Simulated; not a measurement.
# CdN2Se2, PBE: a self-consistent calculation at fixed positions

Program: an electronic-structure code (development build), plane waves with its own PAW datasets. The cell is a known structure type with other elements put in, at an estimated volume. It was generated, and needn't be a real material.

## Input

Lengths are in Å, energies in eV and positions fractional. Keys for the starting density, mixing and convergence are left out.

```yaml
crystal:
  lattice:
    - [4.115016, 4.115016, 0.0]
    - [4.115016, -4.115016, 0.0]
    - [0.0, 0.0, -3.975442]
  atoms:
    - { symbol: Cd, position: [0.0, 0.0, 0.0] }
    - { symbol: "N", position: [0.25, 0.75, 0.0] }
    - { symbol: "N", position: [0.75, 0.25, 0.0] }
    - { symbol: Se, position: [0.233, 0.233, 0.5] }
    - { symbol: Se, position: [0.767, 0.767, 0.5] }
kpoints:
  mp_grid: { grid: [3, 3, 5], shift: [0.5, 0.5, 0.0] }
magnetization:
  spin_polarized: false
scf:
  occupations: { method: fermi_dirac }
  lower_state_search: "off"
hamiltonian:
  pseudopotentials: { kind: paw }
  xc: pbe
basis:
  ecutwfc: 420
```

## Result

- Free energy: -19947.8108 eV per cell, -3989.5622 eV per atom (its zero depends on the PAW datasets)
- Energy extrapolated to zero smearing: -19947.6085 eV per cell
- Valence electrons: 62
- k-points at the start of the run: 12
- Spin: not polarised

Electrons near each atom are the smooth valence density's integral over a sphere (radii in Å: Cd 1.40, N 1.02, Se 1.40). The spheres may overlap, only waves up to 11 Å⁻¹ are summed, and the values aren't ionic charges.

| Atom | Electrons |
|---|---|
| Cd 1 | 19.01 |
| N 2 | 4.23 |
| N 3 | 4.23 |
| Se 4 | 14.54 |
| Se 5 | 14.54 |

Long-wave Fourier components of the smooth valence density, as its integral over the cell times exp(-iG·r), in electrons:

| h k l | d, Å | Re | Im |
|---|---|---|---|
| 0 1 0 | 5.819 | 20.6 | 0.00 |
| 1 0 0 | 5.819 | 20.6 | 0.00 |
| 1 1 0 | 4.115 | -0.98 | 0.00 |
| 1 -1 0 | 4.115 | 33.1 | 0.00 |
| 0 0 1 | 3.975 | -1.61 | 0.00 |
| 0 1 1 | 3.283 | 11.7 | 0.00 |
| 0 1 -1 | 3.283 | 11.7 | 0.00 |
| 1 0 1 | 3.283 | 11.7 | 0.00 |
| 1 0 -1 | 3.283 | 11.7 | 0.00 |
| 0 2 0 | 2.910 | -13.7 | 0.00 |
| 2 0 0 | 2.910 | -13.7 | 0.00 |
| 1 1 1 | 2.859 | 39.5 | 0.00 |
| 1 1 -1 | 2.859 | 39.5 | 0.00 |
| 1 -1 1 | 2.859 | -14.0 | 0.00 |

This state isn't known to be the ground state.
